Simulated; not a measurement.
# PrO2Br2, LDA: a self-consistent calculation at fixed positions

Program: an electronic-structure code (development build), plane waves with its own PAW datasets. The cell is a crystal's, with a point defect. It was generated, and needn't be a real material.

## Input

Lengths are in Å, energies in eV and positions fractional. Keys for the starting density, mixing and convergence are left out.

```yaml
crystal:
  lattice:
    - [4.057909, -0.08612, -0.054989]
    - [-0.08612, 4.2558, 0.099657]
    - [-0.100956, 0.182963, 7.570657]
  atoms:
    - { symbol: Pr, position: [0.744081, 0.761386, 0.839152] }
    - { symbol: O, position: [0.757537, 0.246017, 0.996373] }
    - { symbol: O, position: [0.251064, 0.745154, 4.1e-05] }
    - { symbol: Br, position: [0.24487, 0.253885, 0.642437] }
    - { symbol: Br, position: [0.756748, 0.751308, 0.361022] }
kpoints:
  mp_grid: { grid: [5, 4, 3], shift: [0.5, 0.5, 0.5] }
magnetization:
  spin_polarized: false
scf:
  occupations: { method: cold, width: 0.0313 }
  lower_state_search: "off"
hamiltonian:
  pseudopotentials: { kind: paw }
  xc: lda
basis:
  ecutwfc: 420
```

## Result

- Free energy: -13249.4177 eV per cell, -2649.8835 eV per atom (its zero depends on the PAW datasets)
- Energy extrapolated to zero smearing: -13249.4180 eV per cell
- Valence electrons: 39
- k-points at the start of the run: 30
- Spin: not polarised

Electrons near each atom are the smooth valence density's integral over a sphere (radii in Å: Pr 1.40, O 0.95, Br 1.40). The spheres may overlap, only waves up to 11 Å⁻¹ are summed, and the values aren't ionic charges.

| Atom | Electrons |
|---|---|
| Pr 1 | 10.25 |
| O 2 | 5.31 |
| O 3 | 5.35 |
| Br 4 | 5.93 |
| Br 5 | 5.74 |

Long-wave Fourier components of the smooth valence density, as its integral over the cell times exp(-iG·r), in electrons:

| h k l | d, Å | Re | Im |
|---|---|---|---|
| 0 0 1 | 7.562 | 9.71 | 9.34 |
| 0 1 0 | 4.250 | 0.48 | 7.86 |
| 1 0 0 | 4.054 | 0.23 | 7.58 |
| 0 0 2 | 3.781 | 5.27 | 6.85 |
| 0 1 1 | 3.781 | 0.37 | 4.10 |
| 0 1 -1 | 3.633 | 0.23 | 3.25 |
| 1 0 -1 | 3.612 | 0.07 | 3.77 |
| 1 0 1 | 3.536 | -0.31 | 3.21 |
| 1 -1 0 | 2.995 | 2.29 | 1.13 |
| 0 1 2 | 2.893 | -9.80 | -1.62 |
| 1 1 0 | 2.876 | -1.82 | 0.29 |
| 1 -1 -1 | 2.835 | -8.22 | -3.53 |
| 1 0 -2 | 2.801 | 9.68 | -1.87 |
| 0 1 -2 | 2.761 | 8.69 | -2.30 |

This state isn't known to be the ground state.
